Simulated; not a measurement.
# Cs2N2Br6, r2SCAN: a self-consistent calculation at fixed positions

Program: an electronic-structure code (development build), plane waves with its own PAW datasets. The cell is disordered. It was generated, and needn't be a real material.

## Input

Lengths are in Å, energies in eV and positions fractional. Keys for the starting density, mixing and convergence are left out.

```yaml
crystal:
  lattice:
    - [6.056563, 0.725599, -2.366071]
    - [-0.856717, 7.974966, 1.516773]
    - [0.473367, -0.543082, 6.50236]
  atoms:
    - { symbol: Cs, position: [0.617114, 0.532261, 0.445656] }
    - { symbol: Cs, position: [0.237698, 0.743338, 0.811492] }
    - { symbol: "N", position: [0.698921, 0.865883, 0.719381] }
    - { symbol: "N", position: [0.824959, 0.916504, 0.433119] }
    - { symbol: Br, position: [0.594834, 0.37515, 0.961014] }
    - { symbol: Br, position: [0.026172, 0.963576, 0.163131] }
    - { symbol: Br, position: [0.047048, 0.399167, 0.130685] }
    - { symbol: Br, position: [0.241262, 0.170688, 0.915947] }
    - { symbol: Br, position: [0.407587, 0.074536, 0.468766] }
    - { symbol: Br, position: [0.795299, 0.156399, 0.786062] }
kpoints:
  mp_grid: { grid: [3, 3, 3], shift: [0.5, 0.0, 0.5] }
magnetization:
  spin_polarized: false
scf:
  occupations: { method: fermi_dirac }
  lower_state_search: "off"
hamiltonian:
  pseudopotentials: { kind: paw }
  xc: r2scan
basis:
  ecutwfc: 500
```

## Result

- Free energy: -28891.3714 eV per cell, -2889.1371 eV per atom (its zero depends on the PAW datasets)
- Energy extrapolated to zero smearing: -28891.2105 eV per cell
- Valence electrons: 70
- k-points at the start of the run: 14
- Spin: not polarised

Electrons near each atom are the smooth valence density's integral over a sphere (radii in Å: Cs 1.40, N 1.02, Br 1.40). The spheres may overlap, only waves up to 11 Å⁻¹ are summed, and the values aren't ionic charges.

| Atom | Electrons |
|---|---|
| Cs 1 | 6.68 |
| Cs 2 | 6.68 |
| N 3 | 4.18 |
| N 4 | 4.15 |
| Br 5 | 6.00 |
| Br 6 | 5.92 |
| Br 7 | 6.02 |
| Br 8 | 5.98 |
| Br 9 | 5.89 |
| Br 10 | 5.89 |

Long-wave Fourier components of the smooth valence density, as its integral over the cell times exp(-iG·r), in electrons:

| h k l | d, Å | Re | Im |
|---|---|---|---|
| 0 1 0 | 8.122 | 8.27 | -5.22 |
| 1 0 0 | 6.235 | -0.20 | 3.41 |
| 0 0 1 | 6.216 | 4.19 | 5.98 |
| 1 0 -1 | 5.255 | 10.4 | -2.57 |
| 0 1 1 | 5.147 | -6.21 | -5.00 |
| 1 -1 0 | 5.015 | 6.41 | -2.62 |
| 1 1 0 | 4.879 | 5.19 | 0.04 |
| 0 1 -1 | 4.749 | -2.60 | -12.5 |
| 1 -1 -1 | 4.615 | 0.64 | 7.44 |
| 1 1 -1 | 4.234 | 8.51 | -4.70 |
| 0 2 0 | 4.061 | 4.86 | 4.61 |
| 1 0 1 | 3.864 | 6.05 | -13.6 |
| 0 2 1 | 3.537 | -3.26 | -8.42 |
| 1 1 1 | 3.536 | 2.37 | 1.18 |

This state isn't known to be the ground state.
